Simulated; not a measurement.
# Hf2ZnN2, r2SCAN: a self-consistent calculation at fixed positions

Program: an electronic-structure code (development build), plane waves with its own PAW datasets. The cell is a known structure type with other elements put in, at an estimated volume. It was generated, and needn't be a real material.

## Input

Lengths are in Å, energies in eV and positions fractional. Keys for the starting density, mixing and convergence are left out.

```yaml
crystal:
  lattice:
    - [0.0, 3.463132, 0.0]
    - [3.463132, 0.0, 0.0]
    - [1.731566, 1.731566, -5.807355]
  atoms:
    - { symbol: Hf, position: [0.3409, 0.3409, 0.3182] }
    - { symbol: Hf, position: [0.6591, 0.6591, 0.6818] }
    - { symbol: Zn, position: [0.0, 0.0, 0.0] }
    - { symbol: "N", position: [0.1449, 0.1449, 0.7102] }
    - { symbol: "N", position: [0.8551, 0.8551, 0.2898] }
kpoints:
  mp_grid: { grid: [5, 5, 3], shift: [0.5, 0.5, 0.0] }
magnetization:
  spin_polarized: false
scf:
  occupations: { method: fermi_dirac, width: 0.0182 }
  lower_state_search: "off"
hamiltonian:
  pseudopotentials: { kind: paw }
  xc: r2scan
basis:
  ecutwfc: 500
```

## Result

- Free energy: -35564.3836 eV per cell, -7112.8767 eV per atom (its zero depends on the PAW datasets)
- Energy extrapolated to zero smearing: -35564.3804 eV per cell
- Valence electrons: 74
- k-points at the start of the run: 24
- Spin: not polarised

Electrons near each atom are the smooth valence density's integral over a sphere (radii in Å: Hf 1.40, Zn 1.40, N 1.02). The spheres may overlap, only waves up to 11 Å⁻¹ are summed, and the values aren't ionic charges.

| Atom | Electrons |
|---|---|
| Hf 1 | 23.92 |
| Hf 2 | 23.92 |
| Zn 3 | 12.88 |
| N 4 | 5.06 |
| N 5 | 5.06 |

Long-wave Fourier components of the smooth valence density, as its integral over the cell times exp(-iG·r), in electrons:

| h k l | d, Å | Re | Im |
|---|---|---|---|
| 0 0 1 | 5.807 | -10.5 | 0.00 |
| 0 1 0 | 3.319 | -6.62 | 0.00 |
| 0 1 1 | 3.319 | -6.62 | 0.00 |
| 1 0 0 | 3.319 | -6.62 | 0.00 |
| 1 0 1 | 3.319 | -6.62 | 0.00 |
| 0 0 2 | 2.904 | -19.6 | 0.00 |
| 0 1 2 | 2.581 | 33.0 | 0.00 |
| 0 1 -1 | 2.581 | 33.0 | 0.00 |
| 1 0 2 | 2.581 | 33.0 | 0.00 |
| 1 0 -1 | 2.581 | 33.0 | 0.00 |
| 1 1 1 | 2.449 | 42.9 | 0.00 |
| 1 -1 0 | 2.449 | 42.9 | 0.00 |
| 1 1 0 | 2.256 | -5.74 | 0.00 |
| 1 -1 1 | 2.256 | -5.75 | 0.00 |

This state isn't known to be the ground state.
